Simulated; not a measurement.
# O6Pb2TeMg, PBE: a self-consistent calculation at fixed positions

Program: an electronic-structure code (development build), plane waves with its own PAW datasets. The cell matches entry 1008899 of the Crystallography Open Database, at 1.015 times its volume per atom.

## Input

Lengths are in Å, energies in eV and positions fractional. Keys for the starting density, mixing and convergence are left out.

```yaml
crystal:
  lattice:
    - [0.0, 4.011601, 4.011601]
    - [4.011601, 0.0, 4.011601]
    - [4.011601, 4.011601, 0.0]
  atoms:
    - { symbol: O, position: [0.7393, 0.2607, 0.2607] }
    - { symbol: O, position: [0.2607, 0.7393, 0.2607] }
    - { symbol: O, position: [0.2607, 0.7393, 0.7393] }
    - { symbol: O, position: [0.7393, 0.2607, 0.7393] }
    - { symbol: O, position: [0.2607, 0.2607, 0.7393] }
    - { symbol: O, position: [0.7393, 0.7393, 0.2607] }
    - { symbol: Pb, position: [0.25, 0.25, 0.25] }
    - { symbol: Pb, position: [0.75, 0.75, 0.75] }
    - { symbol: Te, position: [0.5, 0.5, 0.5] }
    - { symbol: Mg, position: [0.0, 0.0, 0.0] }
kpoints:
  mp_grid: { grid: [4, 4, 4], shift: [0.0, 0.0, 0.0] }
magnetization:
  spin_polarized: false
scf:
  occupations: { method: fermi_dirac }
  lower_state_search: "off"
hamiltonian:
  pseudopotentials: { kind: paw }
  xc: pbe
basis:
  ecutwfc: 420
```

## Result

- Free energy: -36120.4290 eV per cell, -3612.0429 eV per atom (its zero depends on the PAW datasets)
- Energy extrapolated to zero smearing: -36120.4290 eV per cell
- Valence electrons: 90
- k-points at the start of the run: 8
- Spin: not polarised

Electrons near each atom are the smooth valence density's integral over a sphere (radii in Å: O 0.95, Pb 1.40, Te 1.40, Mg 1.40). The spheres may overlap, only waves up to 11 Å⁻¹ are summed, and the values aren't ionic charges.

| Atom | Electrons |
|---|---|
| O 1 | 5.74 |
| O 2 | 5.74 |
| O 3 | 5.74 |
| O 4 | 5.74 |
| O 5 | 5.74 |
| O 6 | 5.74 |
| Pb 7 | 11.75 |
| Pb 8 | 11.75 |
| Te 9 | 15.43 |
| Mg 10 | 9.50 |

Long-wave Fourier components of the smooth valence density, as its integral over the cell times exp(-iG·r), in electrons:

| h k l | d, Å | Re | Im |
|---|---|---|---|
| 0 0 1 | 4.632 | -5.96 | 0.00 |
| 0 1 0 | 4.632 | -5.96 | 0.00 |
| 1 0 0 | 4.632 | -5.96 | 0.00 |
| 1 1 1 | 4.632 | -5.96 | 0.00 |
| 0 1 1 | 4.012 | 10.6 | 0.00 |
| 1 0 1 | 4.012 | 10.6 | 0.00 |
| 1 1 0 | 4.012 | 10.6 | 0.00 |
| 0 1 -1 | 2.837 | 21.0 | 0.00 |
| 1 0 -1 | 2.837 | 21.0 | 0.00 |
| 1 1 2 | 2.837 | 21.0 | 0.00 |
| 1 2 1 | 2.837 | 21.0 | 0.00 |
| 1 -1 0 | 2.837 | 21.0 | 0.00 |
| 2 1 1 | 2.837 | 21.0 | 0.00 |
| 0 1 2 | 2.419 | -0.61 | 0.00 |

This state isn't known to be the ground state.
